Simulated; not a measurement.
# PdF2, B3LYP: a self-consistent calculation at fixed positions

Program: an electronic-structure code (development build), plane waves with its own PAW datasets. The cell is a known structure type with other elements put in, then strained and with its atoms displaced. It was generated, and needn't be a real material.

## Input

Lengths are in Å, energies in eV and positions fractional. Keys for the starting density, mixing and convergence are left out.

```yaml
crystal:
  lattice:
    - [-0.003103, 2.467851, 2.453013]
    - [2.466418, -0.000229, 2.450139]
    - [2.47, 2.468559, -0.003811]
  atoms:
    - { symbol: Pd, position: [0.007917, 0.048388, 0.966347] }
    - { symbol: F, position: [0.271484, 0.232501, 0.27174] }
    - { symbol: F, position: [0.910927, 0.710604, 0.728831] }
kpoints:
  mp_grid: { grid: [4, 4, 4], shift: [0, 0, 0] }
magnetization:
  spin_polarized: false
scf:
  occupations: { method: fermi_dirac, width: 0.0215 }
hamiltonian:
  pseudopotentials: { kind: paw }
  xc: b3lyp
basis:
  ecutwfc: 420
```

## Result

The hybrid ran on the mesh above. Its free energy and density were then corrected to a 6×6×6 mesh, by adding the change that a BLYP run showed between the two meshes.

- Free energy: -8602.0948 eV per cell, -2867.3649 eV per atom (its zero depends on the PAW datasets)
- Valence electrons: 32
- k-points at the start of the run: 36
- Spin: not polarised

Electrons near each atom are the smooth valence density's integral over a sphere (radii in Å: Pd 1.40, F 0.96). The spheres may overlap, only waves up to 11 Å⁻¹ are summed, and the values aren't ionic charges.

| Atom | Electrons |
|---|---|
| Pd 1 | 17.68 |
| F 2 | 6.82 |
| F 3 | 6.84 |

Long-wave Fourier components of the smooth valence density, as the integral over the cell of the density times exp(-iG·r), in electrons:

| h k l | d, Å | Re | Im |
|---|---|---|---|
| 0 0 1 | 2.848 | 9.50 | 2.33 |
| 1 0 0 | 2.847 | 14.8 | -3.01 |
| 0 1 0 | 2.843 | 9.92 | -3.46 |
| 1 1 1 | 2.842 | 8.76 | -0.64 |
| 0 1 1 | 2.470 | 0.44 | -2.56 |
| 1 0 1 | 2.468 | 1.76 | 6.56 |
| 1 1 0 | 2.454 | 0.84 | 0.05 |
| 1 1 2 | 1.746 | 12.3 | -2.20 |
| 1 -1 0 | 1.746 | 9.97 | -2.54 |
| 1 0 -1 | 1.743 | 10.5 | -4.55 |
| 0 1 -1 | 1.740 | 11.9 | -1.77 |
| 2 1 1 | 1.740 | 8.66 | -5.42 |
| 1 2 1 | 1.738 | 12.0 | -4.06 |
| 0 1 2 | 1.490 | 5.95 | 0.86 |

This state isn't known to be the ground state.
